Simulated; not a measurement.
# NBiS2, r2SCAN: a self-consistent calculation at fixed positions

Program: an electronic-structure code (development build), plane waves with its own PAW datasets. The cell is a known structure type with other elements put in, at an estimated volume. It was generated, and needn't be a real material.

## Input

Lengths are in Å, energies in eV and positions fractional. Keys for the starting density, mixing and convergence are left out.

```yaml
crystal:
  lattice:
    - [1.88041, 3.256961, 0.0]
    - [-1.88041, 3.256961, 0.0]
    - [0.0, -2.171307, 6.680854]
  atoms:
    - { symbol: "N", position: [0.5, 0.5, 0.5] }
    - { symbol: Bi, position: [0.0, 0.0, 0.0] }
    - { symbol: S, position: [0.2624, 0.2624, 0.7872] }
    - { symbol: S, position: [0.7376, 0.7376, 0.2128] }
kpoints:
  mp_grid: { grid: [6, 6, 3], shift: [0.0, 0.0, 0.0] }
magnetization:
  spin_polarized: false
scf:
  occupations: { method: methfessel_paxton, width: 0.0203 }
  lower_state_search: "off"
hamiltonian:
  pseudopotentials: { kind: paw }
  xc: r2scan
basis:
  ecutwfc: 500
```

## Result

- Free energy: -14600.5896 eV per cell, -3650.1474 eV per atom (its zero depends on the PAW datasets)
- Energy extrapolated to zero smearing: -14600.5895 eV per cell
- Valence electrons: 32
- k-points at the start of the run: 34
- Spin: not polarised

Electrons near each atom are the smooth valence density's integral over a sphere (radii in Å: N 1.02, Bi 1.40, S 1.32). The spheres may overlap, only waves up to 11 Å⁻¹ are summed, and the values aren't ionic charges.

| Atom | Electrons |
|---|---|
| N 1 | 4.09 |
| Bi 2 | 12.92 |
| S 3 | 5.28 |
| S 4 | 5.28 |

Long-wave Fourier components of the smooth valence density, as its integral over the cell times exp(-iG·r), in electrons:

| h k l | d, Å | Re | Im |
|---|---|---|---|
| 0 0 1 | 6.681 | 10.4 | 0.00 |
| 0 0 2 | 3.340 | 6.92 | 0.00 |
| 1 0 0 | 3.215 | 4.55 | 0.00 |
| 1 1 -1 | 3.215 | 4.54 | 0.00 |
| 0 1 0 | 3.215 | 4.55 | 0.00 |
| 0 1 -1 | 3.098 | 5.98 | 0.00 |
| 1 0 -1 | 3.098 | 5.98 | 0.00 |
| 1 1 0 | 3.098 | 5.98 | 0.00 |
| 0 1 1 | 2.731 | 14.1 | 0.00 |
| 1 0 1 | 2.731 | 14.1 | 0.00 |
| 1 1 -2 | 2.731 | 14.1 | 0.00 |
| 0 1 -2 | 2.528 | 2.27 | 0.00 |
| 1 0 -2 | 2.528 | 2.27 | 0.00 |
| 1 1 1 | 2.528 | 2.26 | 0.00 |

This state isn't known to be the ground state.
